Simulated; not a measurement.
# Se2H4Zr, a composed functional: a self-consistent calculation at fixed positions

Program: an electronic-structure code (development build), plane waves with its own PAW datasets. The cell is a known structure type with other elements put in, then strained and with its atoms displaced. It was generated, and needn't be a real material.

## Input

Lengths are in Å, energies in eV and positions fractional. Keys for the starting density, mixing and convergence are left out.

```yaml
crystal:
  lattice:
    - [0.002281, 3.813741, 0.001794]
    - [3.815396, 0.002281, -0.000996]
    - [1.910538, 1.904948, -6.508334]
  atoms:
    - { symbol: Se, position: [0.333722, 0.403176, 0.282173] }
    - { symbol: Se, position: [0.605717, 0.622715, 0.718709] }
    - { symbol: H, position: [0.478583, 0.993144, 0.989832] }
    - { symbol: H, position: [0.946134, 0.585063, 0.038754] }
    - { symbol: Zr, position: [0.974411, 0.93955, 0.018699] }
    - { symbol: H, position: [0.157252, 0.180323, 0.731436] }
    - { symbol: H, position: [0.920442, 0.82211, 0.2647] }
kpoints:
  mp_grid: { grid: [5, 5, 3], shift: [0.0, 0.0, 0.0] }
magnetization:
  spin_polarized: false
scf:
  occupations: { method: fermi_dirac }
  lower_state_search: "off"
hamiltonian:
  pseudopotentials: { kind: paw }
  xc: { exchange: { slater: 0.66, b88: 0.34 }, correlation: lyp }
basis:
  ecutwfc: 420
```

## Result

- Free energy: -14924.7879 eV per cell, -2132.1126 eV per atom (its zero depends on the PAW datasets)
- Energy extrapolated to zero smearing: -14924.7498 eV per cell
- Valence electrons: 48
- k-points at the start of the run: 38
- Spin: not polarised

Electrons near each atom are the smooth valence density's integral over a sphere (radii in Å: Se 1.40, H 0.66, Zr 1.40). The spheres may overlap, only waves up to 11 Å⁻¹ are summed, and the values aren't ionic charges.

| Atom | Electrons |
|---|---|
| Se 1 | 14.73 |
| Se 2 | 14.64 |
| H 3 | 0.67 |
| H 4 | 1.00 |
| Zr 5 | 10.73 |
| H 6 | 0.54 |
| H 7 | 0.67 |

Long-wave Fourier components of the smooth valence density, as its integral over the cell times exp(-iG·r), in electrons:

| h k l | d, Å | Re | Im |
|---|---|---|---|
| 0 0 1 | 6.509 | 5.79 | -1.34 |
| 0 1 1 | 3.662 | -2.93 | 3.49 |
| 0 1 0 | 3.661 | -11.3 | 4.71 |
| 1 0 0 | 3.661 | -7.41 | -2.00 |
| 1 0 1 | 3.659 | -6.38 | -2.74 |
| 0 0 2 | 3.254 | -14.6 | -1.68 |
| 0 1 2 | 2.866 | 25.1 | -0.25 |
| 1 0 -1 | 2.866 | 22.3 | 5.63 |
| 0 1 -1 | 2.865 | 19.9 | 1.62 |
| 1 0 2 | 2.863 | 23.1 | 2.99 |
| 1 1 1 | 2.699 | 24.1 | 4.09 |
| 1 -1 0 | 2.696 | 24.2 | 3.32 |
| 1 1 0 | 2.493 | 3.00 | 2.50 |
| 1 1 2 | 2.493 | -4.22 | 0.77 |

This state isn't known to be the ground state.
